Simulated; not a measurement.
# Fe2Sn2Pd2, PBE: a self-consistent calculation at fixed positions

Program: an electronic-structure code (development build), plane waves with its own PAW datasets. The cell is a known structure type with other elements put in, then strained and with its atoms displaced. It was generated, and needn't be a real material.

## Input

Lengths are in Å, energies in eV and positions fractional. Keys for the starting density, mixing and convergence are left out.

```yaml
crystal:
  lattice:
    - [2.187426, 3.619203, -0.047897]
    - [-2.116743, 3.578394, -0.02339]
    - [-0.040003, -0.067183, 6.716434]
  atoms:
    - { symbol: Fe, position: [0.991201, 0.011286, 0.02312] }
    - { symbol: Fe, position: [0.004463, 0.97881, 0.525337] }
    - { symbol: Sn, position: [0.669438, 0.664634, 0.819898] }
    - { symbol: Sn, position: [0.340875, 0.3167, 0.291565] }
    - { symbol: Pd, position: [0.689594, 0.655741, 0.231492] }
    - { symbol: Pd, position: [0.309892, 0.342203, 0.721588] }
kpoints:
  mp_grid: { grid: [5, 5, 3], shift: [0.0, 0.0, 0.0] }
magnetization:
  spin_polarized: false
scf:
  occupations: { method: fermi_dirac }
  lower_state_search: "off"
hamiltonian:
  pseudopotentials: { kind: paw }
  xc: pbe
basis:
  ecutwfc: 420
```

## Result

- Free energy: -34952.8310 eV per cell, -5825.4718 eV per atom (its zero depends on the PAW datasets)
- Energy extrapolated to zero smearing: -34952.6358 eV per cell
- Valence electrons: 96
- k-points at the start of the run: 38
- Spin: not polarised

Electrons near each atom are the smooth valence density's integral over a sphere (radii in Å: Fe 1.40, Sn 1.40, Pd 1.40). The spheres may overlap, only waves up to 11 Å⁻¹ are summed, and the values aren't ionic charges.

| Atom | Electrons |
|---|---|
| Fe 1 | 15.36 |
| Fe 2 | 15.27 |
| Sn 3 | 12.49 |
| Sn 4 | 12.53 |
| Pd 5 | 17.61 |
| Pd 6 | 17.52 |

Long-wave Fourier components of the smooth valence density, as its integral over the cell times exp(-iG·r), in electrons:

| h k l | d, Å | Re | Im |
|---|---|---|---|
| 0 0 1 | 6.715 | 1.08 | -0.69 |
| 1 0 0 | 3.725 | 5.68 | 0.66 |
| 0 1 0 | 3.663 | 1.67 | 0.18 |
| 1 1 0 | 3.598 | 0.08 | 0.74 |
| 0 0 2 | 3.358 | -14.4 | -3.28 |
| 1 0 -1 | 3.285 | -9.29 | 8.58 |
| 1 0 1 | 3.230 | 8.65 | 10.4 |
| 0 1 -1 | 3.216 | -6.01 | 6.03 |
| 0 1 1 | 3.215 | 5.10 | 5.51 |
| 1 1 -1 | 3.198 | 6.38 | -10.0 |
| 1 1 1 | 3.146 | -6.47 | -8.55 |
| 1 0 -2 | 2.519 | 34.5 | 9.56 |
| 1 1 -2 | 2.479 | 32.3 | 7.32 |
| 0 1 -2 | 2.475 | 36.1 | 8.92 |

This state isn't known to be the ground state.
